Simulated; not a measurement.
# Al2S8P2, a composed functional: a self-consistent calculation at fixed positions

Program: an electronic-structure code (development build), plane waves with its own PAW datasets. The cell is a known structure type with other elements put in, at an estimated volume, with no exact symmetry. It was generated, and needn't be a real material.

## Input

Lengths are in Å, energies in eV and positions fractional. Keys for the starting density, mixing and convergence are left out.

```yaml
crystal:
  lattice:
    - [5.39606686, 0.016789, 0.00961646]
    - [0.01696801, 5.47792794, -0.00473554]
    - [0.01551313, -0.00755826, 8.68064951]
  atoms:
    - { symbol: Al, position: [0.457645, 0.978165, 0.509307] }
    - { symbol: S, position: [0.19158, 0.266619, 0.12805] }
    - { symbol: S, position: [0.840688, 0.744143, 0.120867] }
    - { symbol: S, position: [0.197457, 0.724438, 0.847074] }
    - { symbol: S, position: [0.8229, 0.223795, 0.892079] }
    - { symbol: Al, position: [0.026105, 0.013345, 0.9773] }
    - { symbol: S, position: [0.737118, 0.760979, 0.609218] }
    - { symbol: S, position: [0.249372, 0.212607, 0.633331] }
    - { symbol: S, position: [0.792685, 0.225932, 0.373292] }
    - { symbol: S, position: [0.220376, 0.803825, 0.372244] }
    - { symbol: P, position: [0.029291, 0.53001, 0.019792] }
    - { symbol: P, position: [0.967515, 0.014688, 0.514686] }
kpoints:
  mp_grid: { grid: [4, 4, 2], shift: [0.0, 0.0, 0.0] }
magnetization:
  spin_polarized: false
scf:
  occupations: { method: fermi_dirac, width: 0.1389 }
  lower_state_search: "off"
hamiltonian:
  pseudopotentials: { kind: paw }
  xc: { exchange: slater, correlation: lda }
basis:
  ecutwfc: 420
```

## Result

- Free energy: -9434.2791 eV per cell, -786.1899 eV per atom (its zero depends on the PAW datasets)
- Energy extrapolated to zero smearing: -9434.2783 eV per cell
- Valence electrons: 64
- k-points at the start of the run: 20
- Spin: not polarised

Electrons near each atom are the smooth valence density's integral over a sphere (radii in Å: Al 1.40, S 1.32, P 1.39). The spheres may overlap, only waves up to 11 Å⁻¹ are summed, and the values aren't ionic charges.

| Atom | Electrons |
|---|---|
| Al 1 | 3.34 |
| S 2 | 5.71 |
| S 3 | 5.86 |
| S 4 | 5.53 |
| S 5 | 5.68 |
| Al 6 | 3.91 |
| S 7 | 5.53 |
| S 8 | 5.52 |
| S 9 | 5.51 |
| S 10 | 5.55 |
| P 11 | 6.10 |
| P 12 | 5.60 |

Long-wave Fourier components of the smooth valence density, as the integral over the cell of the density times exp(-iG·r), in electrons:

| h k l | d, Å | Re | Im |
|---|---|---|---|
| 0 0 1 | 8.681 | -0.37 | 0.27 |
| 0 1 0 | 5.478 | 6.62 | 0.20 |
| 1 0 0 | 5.396 | 16.4 | -1.41 |
| 0 1 -1 | 4.636 | -8.08 | -1.37 |
| 0 1 1 | 4.629 | -9.18 | 0.11 |
| 1 0 1 | 4.590 | 7.40 | -2.70 |
| 1 0 -1 | 4.575 | 5.93 | 1.09 |
| 0 0 2 | 4.340 | 8.21 | -0.97 |
| 1 1 0 | 3.856 | 0.31 | 0.22 |
| 1 -1 0 | 3.832 | 0.17 | 1.02 |
| 1 1 1 | 3.526 | -2.49 | 2.68 |
| 1 1 -1 | 3.522 | -2.47 | 2.66 |
| 1 -1 1 | 3.511 | -4.06 | 1.42 |
| 1 -1 -1 | 3.501 | -2.03 | -0.17 |

This state isn't known to be the ground state.
